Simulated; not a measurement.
# NiMn3N, RPBE +U with spin-orbit coupling: a self-consistent calculation at fixed positions

Program: an electronic-structure code (development build), plane waves with its own PAW datasets. The cell is strained, with displaced atoms. It was generated, and needn't be a real material.

## Input

Lengths are in Å, energies in eV and positions fractional. Keys for the starting density, mixing and convergence are left out.

```yaml
crystal:
  lattice:
    - [3.993328, 0.064411, 0.006892]
    - [0.064411, 3.837805, 0.07269]
    - [0.006892, 0.07269, 3.782988]
  atoms:
    - { symbol: Ni, position: [0.001652, 0.018061, 0.017783], spin: 2, spin_axis: [0.00182, 0.01921, 0.99981] }
    - { symbol: Mn, position: [0.056645, 0.512668, 0.523292], spin: 4.5, spin_axis: [0.00182, 0.01921, 0.99981] }
    - { symbol: Mn, position: [0.535744, 0.001228, 0.514006], spin: 4.5, spin_axis: [0.00182, 0.01921, 0.99981] }
    - { symbol: Mn, position: [0.486311, 0.504093, 0.05158], spin: 4.5, spin_axis: [0.00182, 0.01921, 0.99981] }
    - { symbol: "N", position: [0.541916, 0.504819, 0.478209] }
kpoints:
  mp_grid: { grid: [5, 5, 5], shift: [0.0, 0.5, 0.0] }
magnetization:
  noncollinear: true
  spin_orbit: true
scf:
  occupations: { method: fermi_dirac }
hamiltonian:
  pseudopotentials: { kind: paw_fr }
  xc: rpbe
  hubbard:
    projectors: all-electron-ortho-atomic
    sites:
      - { species: Mn, l: d, u_eff: 1.94 }
      - { species: Ni, l: d, u_eff: 1.09 }
basis:
  ecutwfc: 420
```

## Result

- Free energy: -17937.1962 eV per cell, -3587.4392 eV per atom (its zero depends on the PAW datasets)
- Energy extrapolated to zero smearing: -17937.1509 eV per cell
- Valence electrons: 68
- k-points at the start of the run: 125
- Spin: spinor wavefunctions
- Total spin moment of the cell: about (0.0, 0.1, 4.0) μB

Electrons near each atom are the smooth valence density's integral over a sphere (radii in Å: Ni 1.38, Mn 1.40, N 1.02). The spheres may overlap, only waves up to 11 Å⁻¹ are summed, and the values aren't ionic charges. The spin moments are the program's own, under a smooth weight round each atom that overlaps its neighbours', so an atom can show some of a neighbour's spin and they needn't add up to the total.

| Atom | Electrons | Spin moment (x, y, z), μB |
|---|---|---|
| Ni 1 | 17.64 | 0.00, 0.01, 0.30 |
| Mn 2 | 14.77 | 0.01, 0.07, 3.35 |
| Mn 3 | 14.97 | 0.02, 0.06, 3.26 |
| Mn 4 | 15.45 | 0.01, -0.06, -3.07 |
| N 5 | 5.46 | 0.00, 0.00, 0.07 |

Eigenvalues of the Hubbard occupation matrices (spin and orbital together):

- Ni 1 3d: 0.81 0.85 0.87 0.88 0.89 0.92 0.92 0.94 0.95 0.96
- Mn 2 3d: 0.11 0.12 0.17 0.23 0.31 0.83 0.94 0.95 0.98 0.98
- Mn 3 3d: 0.11 0.12 0.18 0.23 0.35 0.79 0.94 0.95 0.98 0.98
- Mn 4 3d: 0.11 0.15 0.19 0.20 0.45 0.76 0.93 0.94 0.94 0.97

Long-wave Fourier components of the smooth valence density, as the integral over the cell of the density times exp(-iG·r), in electrons:

| h k l | d, Å | Re | Im |
|---|---|---|---|
| 1 0 0 | 3.992 | -0.93 | -1.67 |
| 0 1 0 | 3.834 | -0.62 | -0.45 |
| 0 0 1 | 3.781 | -1.05 | -3.23 |
| 1 1 0 | 2.812 | 7.40 | 4.55 |
| 1 0 1 | 2.749 | 7.29 | 2.08 |
| 0 1 1 | 2.745 | 6.42 | -0.43 |
| 1 0 -1 | 2.741 | 7.01 | -3.16 |
| 1 -1 0 | 2.721 | 6.74 | 6.47 |
| 0 1 -1 | 2.642 | 6.63 | -3.51 |
| 1 1 1 | 2.289 | 32.1 | -11.9 |
| 1 -1 -1 | 2.235 | 32.9 | 4.71 |
| 1 1 -1 | 2.225 | 32.9 | 0.47 |
| 1 -1 1 | 2.183 | 31.9 | -7.40 |
| 2 0 0 | 1.996 | 32.1 | -8.18 |

This state isn't known to be the ground state.
